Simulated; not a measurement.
# Ba2O6MnW, a composed functional +U: a self-consistent calculation at fixed positions

Program: an electronic-structure code (development build), plane waves with its own PAW datasets. The cell is a slab in vacuum. It was generated, and needn't be a real material.

## Input

Lengths are in Å, energies in eV and positions fractional. Keys for the starting density, mixing and convergence are left out.

```yaml
crystal:
  lattice:
    - [5.874379, 0.0, 0.0]
    - [2.954251, -5.088295, 0.0]
    - [0.0, 0.0, 12.88414]
  atoms:
    - { symbol: Ba, position: [0.377152, 0.399621, 0.128666] }
    - { symbol: Ba, position: [0.036998, 0.036968, 0.331915] }
    - { symbol: O, position: [0.547595, 0.509562, 0.308876] }
    - { symbol: O, position: [0.386311, 0.862219, 0.131341] }
    - { symbol: O, position: [0.85408, 0.879867, 0.143733] }
    - { symbol: O, position: [0.065385, 0.533726, 0.327254] }
    - { symbol: O, position: [0.873054, 0.401443, 0.142689] }
    - { symbol: O, position: [0.52431, 0.051377, 0.339218] }
    - { symbol: Mn, position: [0.023062, 0.03961, 0.039152], spin: 4.5 }
    - { symbol: W, position: [0.709185, 0.710719, 0.23375], spin: 1.0 }
kpoints:
  mp_grid: { grid: [4, 4, 1], shift: [0.5, 0.5, 0.0] }
magnetization:
  spin_polarized: true
scf:
  occupations: { method: cold, width: 0.1902 }
hamiltonian:
  pseudopotentials: { kind: paw }
  xc:
    exchange: { pbe: { weight: 1.0, kappa: 0.654, mu: 0.2479 } }
    correlation: lyp
  hubbard:
    projectors: all-electron-ortho-atomic
    sites:
      - { species: Mn, l: d, u_eff: 5.68 }
      - { species: W, l: d, u_eff: 2.61 }
      - { species: O, l: p, u_eff: 2.48 }
basis:
  ecutwfc: 420
```

## Result

- Free energy: -29656.2905 eV per cell, -2965.6290 eV per atom (its zero depends on the PAW datasets)
- Energy extrapolated to zero smearing: -29656.2835 eV per cell
- Valence electrons: 85
- k-points at the start of the run: 8
- Spin: collinear
- Total spin moment of the cell: about 5.0 μB

Electrons near each atom are the smooth valence density's integral over a sphere (radii in Å: Ba 1.40, O 0.95, Mn 1.40, W 1.40). The spheres may overlap, only waves up to 11 Å⁻¹ are summed, and the values aren't ionic charges. The spin moments are the program's own, from other spheres that don't overlap.

| Atom | Electrons | Spin moment, μB |
|---|---|---|
| Ba 1 | 7.32 | 0.01 |
| Ba 2 | 7.29 | 0.00 |
| O 3 | 5.57 | -0.03 |
| O 4 | 5.65 | 0.03 |
| O 5 | 5.72 | 0.03 |
| O 6 | 5.49 | -0.24 |
| O 7 | 5.70 | 0.03 |
| O 8 | 5.46 | -0.34 |
| Mn 9 | 13.72 | 4.24 |
| W 10 | 12.29 | 0.10 |

Long-wave Fourier components of the smooth valence density, as the integral over the cell of the density times exp(-iG·r), in electrons:

| h k l | d, Å | Re | Im |
|---|---|---|---|
| 0 0 1 | 12.884 | 20.5 | -61.3 |
| 0 0 2 | 6.442 | -16.9 | -12.9 |
| 1 1 0 | 5.095 | 3.63 | -8.18 |
| 0 1 0 | 5.088 | 8.06 | 6.40 |
| 1 0 0 | 5.080 | 8.72 | 7.39 |
| 1 1 1 | 4.738 | 5.42 | -0.90 |
| 1 1 -1 | 4.738 | 15.1 | -10.5 |
| 0 1 1 | 4.733 | 17.6 | 0.95 |
| 0 1 -1 | 4.733 | 0.57 | -1.39 |
| 1 0 1 | 4.726 | 19.0 | -0.16 |
| 1 0 -1 | 4.726 | 0.89 | -0.27 |
| 0 0 3 | 4.295 | 8.94 | -8.42 |
| 1 1 2 | 3.996 | 11.1 | -3.35 |
| 1 1 -2 | 3.996 | 20.3 | 3.74 |

This state isn't known to be the ground state.
